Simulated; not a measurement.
# Pt3La, PBE: a self-consistent calculation at fixed positions

Program: an electronic-structure code (development build), plane waves with its own PAW datasets. The cell matches entry 2310234 of the Crystallography Open Database, at 1.001 times its volume per atom.

## Input

Lengths are in Å, energies in eV and positions fractional. Keys for the starting density, mixing and convergence are left out.

```yaml
crystal:
  lattice:
    - [4.07561, 0.0, 0.0]
    - [0.0, 4.07561, 0.0]
    - [0.0, 0.0, 4.07561]
  atoms:
    - { symbol: Pt, position: [0.0, 0.5, 0.5] }
    - { symbol: Pt, position: [0.5, 0.0, 0.5] }
    - { symbol: Pt, position: [0.5, 0.5, 0.0] }
    - { symbol: La, position: [0.0, 0.0, 0.0] }
kpoints:
  mp_grid: { grid: [5, 5, 5], shift: [0.0, 0.0, 0.0] }
magnetization:
  spin_polarized: false
scf:
  occupations: { method: fermi_dirac }
  lower_state_search: "off"
hamiltonian:
  pseudopotentials: { kind: paw }
  xc: pbe
basis:
  ecutwfc: 420
```

## Result

- Free energy: -43821.9844 eV per cell, -10955.4961 eV per atom (its zero depends on the PAW datasets)
- Energy extrapolated to zero smearing: -43821.9557 eV per cell
- Valence electrons: 65
- k-points at the start of the run: 10
- Spin: not polarised

Electrons near each atom are the smooth valence density's integral over a sphere (radii in Å: Pt 1.40, La 1.40). The spheres may overlap, only waves up to 11 Å⁻¹ are summed, and the values aren't ionic charges.

| Atom | Electrons |
|---|---|
| Pt 1 | 17.12 |
| Pt 2 | 17.12 |
| Pt 3 | 17.12 |
| La 4 | 8.67 |

Long-wave Fourier components of the smooth valence density, as its integral over the cell times exp(-iG·r), in electrons:

| h k l | d, Å | Re | Im |
|---|---|---|---|
| 0 0 1 | 4.076 | -7.34 | 0.00 |
| 0 1 0 | 4.076 | -7.34 | 0.00 |
| 1 0 0 | 4.076 | -7.34 | 0.00 |
| 0 1 1 | 2.882 | -6.70 | 0.00 |
| 0 1 -1 | 2.882 | -6.70 | 0.00 |
| 1 0 1 | 2.882 | -6.70 | 0.00 |
| 1 0 -1 | 2.882 | -6.70 | 0.00 |
| 1 1 0 | 2.882 | -6.70 | 0.00 |
| 1 -1 0 | 2.882 | -6.70 | 0.00 |
| 1 1 1 | 2.353 | 27.0 | 0.00 |
| 1 1 -1 | 2.353 | 27.0 | 0.00 |
| 1 -1 1 | 2.353 | 27.0 | 0.00 |
| 1 -1 -1 | 2.353 | 27.0 | 0.00 |
| 0 0 2 | 2.038 | 21.2 | 0.00 |

This state isn't known to be the ground state.
